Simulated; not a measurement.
# TaH, r2SCAN: a self-consistent calculation at fixed positions

Program: an electronic-structure code (development build), plane waves with its own PAW datasets. The cell is a known structure type with other elements put in, at an estimated volume. It was generated, and needn't be a real material.

## Input

Lengths are in Å, energies in eV and positions fractional. Keys for the starting density, mixing and convergence are left out.

```yaml
crystal:
  lattice:
    - [0.0, 2.124852, 2.124852]
    - [2.124852, 0.0, 2.124852]
    - [2.124852, 2.124852, 0.0]
  atoms:
    - { symbol: Ta, position: [0.5, 0.5, 0.5] }
    - { symbol: H, position: [0.0, 0.0, 0.0] }
kpoints:
  mp_grid: { grid: [7, 7, 7], shift: [0.0, 0.0, 0.0] }
magnetization:
  spin_polarized: false
scf:
  occupations: { method: gaussian, width: 0.0479 }
  lower_state_search: "off"
hamiltonian:
  pseudopotentials: { kind: paw }
  xc: r2scan
basis:
  ecutwfc: 500
```

## Result

- Free energy: -9960.4132 eV per cell, -4980.2066 eV per atom (its zero depends on the PAW datasets)
- Energy extrapolated to zero smearing: -9960.4125 eV per cell
- Valence electrons: 14
- k-points at the start of the run: 20
- Spin: not polarised

Electrons near each atom are the smooth valence density's integral over a sphere (radii in Å: Ta 1.40, H 0.66). The spheres may overlap, only waves up to 11 Å⁻¹ are summed, and the values aren't ionic charges.

| Atom | Electrons |
|---|---|
| Ta 1 | 11.42 |
| H 2 | 0.71 |

Long-wave Fourier components of the smooth valence density, as its integral over the cell times exp(-iG·r), in electrons:

| h k l | d, Å | Re | Im |
|---|---|---|---|
| 0 0 1 | 2.454 | -4.46 | 0.00 |
| 0 1 0 | 2.454 | -4.46 | 0.00 |
| 1 0 0 | 2.454 | -4.46 | 0.00 |
| 1 1 1 | 2.454 | -4.46 | 0.00 |
| 0 1 1 | 2.125 | 4.25 | 0.00 |
| 1 0 1 | 2.125 | 4.25 | 0.00 |
| 1 1 0 | 2.125 | 4.25 | 0.00 |
| 0 1 -1 | 1.502 | 1.90 | 0.00 |
| 1 0 -1 | 1.502 | 1.90 | 0.00 |
| 1 1 2 | 1.502 | 1.90 | 0.00 |
| 1 2 1 | 1.502 | 1.90 | 0.00 |
| 1 -1 0 | 1.502 | 1.90 | 0.00 |
| 2 1 1 | 1.502 | 1.90 | 0.00 |
| 0 1 2 | 1.281 | -0.54 | 0.00 |

This state isn't known to be the ground state.
